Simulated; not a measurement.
# Fe2Ni4SeS7, r2SCAN: a self-consistent calculation at fixed positions

Program: an electronic-structure code (development build), plane waves with its own PAW datasets. The cell is a crystal's, with a point defect. It was generated, and needn't be a real material.

## Input

Lengths are in Å, energies in eV and positions fractional. Keys for the starting density, mixing and convergence are left out.

```yaml
crystal:
  lattice:
    - [-0.060205, 4.724957, 4.820587]
    - [4.593598, 0.081833, 4.678548]
    - [4.599669, 4.588988, 0.075763]
  atoms:
    - { symbol: Fe, position: [0.105805, 0.127991, 0.134236], spin: 4.0 }
    - { symbol: Fe, position: [0.878612, 0.883852, 0.860542], spin: -4.0 }
    - { symbol: Ni, position: [0.527379, 0.482496, 0.492541], spin: 2.0 }
    - { symbol: Ni, position: [0.036016, 0.504348, 0.431087], spin: -2.0 }
    - { symbol: Ni, position: [0.500797, 0.516175, 0.020786], spin: 2.0 }
    - { symbol: Ni, position: [0.493276, 0.982925, 0.535562], spin: -2.0 }
    - { symbol: Se, position: [0.251302, 0.267201, 0.256688], spin: 0.0 }
    - { symbol: S, position: [0.290634, 0.756903, 0.699879], spin: 0.0 }
    - { symbol: S, position: [0.204577, 0.243607, 0.774717], spin: 0.0 }
    - { symbol: S, position: [0.761227, 0.297532, 0.687336], spin: 0.0 }
    - { symbol: S, position: [0.70041, 0.289798, 0.211438], spin: 0.0 }
    - { symbol: S, position: [0.71953, 0.753125, 0.752044], spin: 0.0 }
    - { symbol: S, position: [0.297413, 0.718098, 0.230182], spin: 0.0 }
    - { symbol: S, position: [0.716768, 0.773731, 0.26615], spin: 0.0 }
kpoints:
  mp_grid: { grid: [4, 4, 4], shift: [0.5, 0.5, 0.5] }
magnetization:
  spin_polarized: true
scf:
  occupations: { method: fermi_dirac, width: 0.0609 }
hamiltonian:
  pseudopotentials: { kind: paw }
  xc: r2scan
total_charge: -1
basis:
  ecutwfc: 500
```

## Result

- Free energy: -44159.2629 eV per cell, -3154.2331 eV per atom (its zero depends on the PAW datasets)
- Energy extrapolated to zero smearing: -44159.2288 eV per cell
- Valence electrons: 163
- k-points at the start of the run: 32
- Spin: collinear
- Total spin moment of the cell: about -2.3 μB

Electrons near each atom are the smooth valence density's integral over a sphere (radii in Å: Fe 1.40, Ni 1.38, Se 1.40, S 1.32). The spheres may overlap, only waves up to 11 Å⁻¹ are summed, and the values aren't ionic charges. The spin moments are the program's own, from other spheres that don't overlap.

| Atom | Electrons | Spin moment, μB |
|---|---|---|
| Fe 1 | 16.56 | -2.10 |
| Fe 2 | 16.05 | -2.72 |
| Ni 3 | 18.42 | 0.70 |
| Ni 4 | 18.58 | 0.62 |
| Ni 5 | 19.25 | 0.36 |
| Ni 6 | 18.58 | 0.65 |
| Se 7 | 15.98 | 0.04 |
| S 8 | 5.74 | 0.05 |
| S 9 | 5.81 | 0.01 |
| S 10 | 5.79 | 0.03 |
| S 11 | 6.22 | 0.04 |
| S 12 | 5.81 | 0.03 |
| S 13 | 6.04 | 0.05 |
| S 14 | 5.67 | 0.12 |

Long-wave Fourier components of the smooth valence density, as its integral over the cell times exp(-iG·r), in electrons:

| h k l | d, Å | Re | Im |
|---|---|---|---|
| 1 0 0 | 5.500 | -15.7 | -9.65 |
| 1 1 1 | 5.405 | 17.3 | 7.03 |
| 0 0 1 | 5.290 | -14.0 | -15.5 |
| 0 1 0 | 5.282 | -15.8 | -7.76 |
| 1 1 0 | 4.707 | -6.28 | -4.80 |
| 0 1 1 | 4.626 | -11.7 | 15.4 |
| 1 0 1 | 4.612 | -9.43 | -3.19 |
| 2 1 1 | 3.374 | -15.8 | -2.02 |
| 1 0 -1 | 3.322 | 34.8 | 5.92 |
| 1 -1 0 | 3.285 | 32.4 | 6.58 |
| 1 2 1 | 3.277 | -14.9 | 1.71 |
| 1 1 2 | 3.248 | -12.4 | -16.2 |
| 0 1 -1 | 3.220 | 31.5 | -13.7 |
| 2 1 0 | 2.880 | -38.7 | 20.5 |

This state isn't known to be the ground state.
